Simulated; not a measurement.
# Be2LaRe2, a composed functional: a self-consistent calculation at fixed positions

Program: an electronic-structure code (development build), plane waves with its own PAW datasets. The cell is a known structure type with other elements put in, at an estimated volume. It was generated, and needn't be a real material.

## Input

Lengths are in Å, energies in eV and positions fractional. Keys for the starting density, mixing and convergence are left out.

```yaml
crystal:
  lattice:
    - [0.0, 4.0218204, 0.0]
    - [4.0218204, 0.0, 0.0]
    - [2.0109102, 2.0109102, -4.7530602]
  atoms:
    - { symbol: Be, position: [0.75, 0.25, 0.5] }
    - { symbol: Be, position: [0.25, 0.75, 0.5] }
    - { symbol: La, position: [0.0, 0.0, 0.0] }
    - { symbol: Re, position: [0.375, 0.375, 0.25] }
    - { symbol: Re, position: [0.625, 0.625, 0.75] }
kpoints:
  mp_grid: { grid: [5, 5, 4], shift: [0.0, 0.0, 0.0] }
magnetization:
  spin_polarized: false
scf:
  occupations: { method: fermi_dirac }
  lower_state_search: "off"
hamiltonian:
  pseudopotentials: { kind: paw }
  xc: { exchange: { rpw86: 0.8, rpbe: 0.2 }, correlation: lyp }
basis:
  ecutwfc: 420
```

## Result

- Free energy: -28312.4671 eV per cell, -5662.4934 eV per atom (its zero depends on the PAW datasets)
- Energy extrapolated to zero smearing: -28312.4018 eV per cell
- Valence electrons: 45
- k-points at the start of the run: 33
- Spin: not polarised

Electrons near each atom are the smooth valence density's integral over a sphere (radii in Å: Be 1.31, La 1.40, Re 1.40). The spheres may overlap, only waves up to 11 Å⁻¹ are summed, and the values aren't ionic charges.

| Atom | Electrons |
|---|---|
| Be 1 | 2.49 |
| Be 2 | 2.49 |
| La 3 | 8.45 |
| Re 4 | 13.99 |
| Re 5 | 13.99 |

Long-wave Fourier components of the smooth valence density, as its integral over the cell times exp(-iG·r), in electrons:

| h k l | d, Å | Re | Im |
|---|---|---|---|
| 0 0 1 | 4.753 | 4.55 | 0.00 |
| 0 1 0 | 3.704 | -8.67 | 0.00 |
| 0 1 1 | 3.704 | -8.67 | 0.00 |
| 1 0 0 | 3.704 | -8.67 | 0.00 |
| 1 0 1 | 3.704 | -8.67 | 0.00 |
| 1 1 1 | 2.844 | 18.0 | 0.00 |
| 1 -1 0 | 2.844 | 18.0 | 0.00 |
| 0 1 2 | 2.489 | 12.0 | 0.00 |
| 0 1 -1 | 2.489 | 12.0 | 0.00 |
| 1 0 2 | 2.489 | 12.0 | 0.00 |
| 1 0 -1 | 2.489 | 12.0 | 0.00 |
| 1 1 0 | 2.440 | 3.41 | 0.00 |
| 1 1 2 | 2.440 | 3.41 | 0.00 |
| 1 -1 1 | 2.440 | 3.40 | 0.00 |

This state isn't known to be the ground state.
